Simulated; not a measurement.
# Tl6Se4Rb2, a composed functional: a self-consistent calculation at fixed positions

Program: an electronic-structure code (development build), plane waves with its own PAW datasets. The cell is a known structure type with other elements put in, at an estimated volume. It was generated, and needn't be a real material.

## Input

Lengths are in Å, energies in eV and positions fractional. Keys for the starting density, mixing and convergence are left out.

```yaml
crystal:
  lattice:
    - [0.0, 4.712152, 0.0]
    - [8.903584, -2.356076, 0.0]
    - [3.838528, 0.0, -8.653969]
  atoms:
    - { symbol: Tl, position: [0.0568, 0.1136, 0.601] }
    - { symbol: Tl, position: [0.9432, 0.8864, 0.399] }
    - { symbol: Se, position: [0.5192, 0.0384, 0.7801] }
    - { symbol: Se, position: [0.4808, 0.9616, 0.2199] }
    - { symbol: Tl, position: [0.5922, 0.1844, 0.3559] }
    - { symbol: Tl, position: [0.4078, 0.8156, 0.6441] }
    - { symbol: Tl, position: [0.6891, 0.3782, 0.5587] }
    - { symbol: Tl, position: [0.3109, 0.6218, 0.4413] }
    - { symbol: Se, position: [0.1993, 0.3986, 0.3029] }
    - { symbol: Se, position: [0.8007, 0.6014, 0.6971] }
    - { symbol: Rb, position: [0.1358, 0.2716, 0.9531] }
    - { symbol: Rb, position: [0.8642, 0.7284, 0.0469] }
kpoints:
  mp_grid: { grid: [4, 3, 2], shift: [0.5, 0.5, 0.0] }
magnetization:
  spin_polarized: false
scf:
  occupations: { method: fermi_dirac }
  lower_state_search: "off"
hamiltonian:
  pseudopotentials: { kind: paw }
  xc: { exchange: r2scan, correlation: pbe }
basis:
  ecutwfc: 500
```

## Result

- Free energy: -97210.1972 eV per cell, -8100.8498 eV per atom (its zero depends on the PAW datasets)
- Energy extrapolated to zero smearing: -97210.1396 eV per cell
- Valence electrons: 160
- k-points at the start of the run: 12
- Spin: not polarised

Electrons near each atom are the smooth valence density's integral over a sphere (radii in Å: Tl 1.40, Se 1.40, Rb 1.40). The spheres may overlap, only waves up to 11 Å⁻¹ are summed, and the values aren't ionic charges.

| Atom | Electrons |
|---|---|
| Tl 1 | 11.34 |
| Tl 2 | 11.34 |
| Se 3 | 15.11 |
| Se 4 | 15.11 |
| Tl 5 | 11.34 |
| Tl 6 | 11.34 |
| Tl 7 | 11.33 |
| Tl 8 | 11.33 |
| Se 9 | 15.07 |
| Se 10 | 15.07 |
| Rb 11 | 7.46 |
| Rb 12 | 7.46 |

Long-wave Fourier components of the smooth valence density, as its integral over the cell times exp(-iG·r), in electrons:

| h k l | d, Å | Re | Im |
|---|---|---|---|
| 0 0 1 | 8.654 | -45.0 | 0.00 |
| 0 1 0 | 8.139 | 13.2 | 0.00 |
| 0 1 1 | 7.684 | -0.23 | 0.00 |
| 0 1 -1 | 5.002 | 14.1 | 0.00 |
| 0 1 2 | 4.689 | -0.97 | 0.00 |
| 1 0 0 | 4.526 | -15.6 | 0.00 |
| 1 -1 0 | 4.526 | -15.6 | 0.00 |
| 0 2 1 | 4.441 | 24.7 | 0.00 |
| 0 0 2 | 4.327 | -20.5 | 0.00 |
| 1 0 1 | 4.210 | -16.8 | 0.00 |
| 1 -1 -1 | 4.210 | -16.8 | 0.00 |
| 0 2 0 | 4.069 | 10.9 | 0.00 |
| 0 2 2 | 3.842 | -35.8 | 0.00 |
| 1 0 -1 | 3.837 | 19.5 | 0.00 |

This state isn't known to be the ground state.
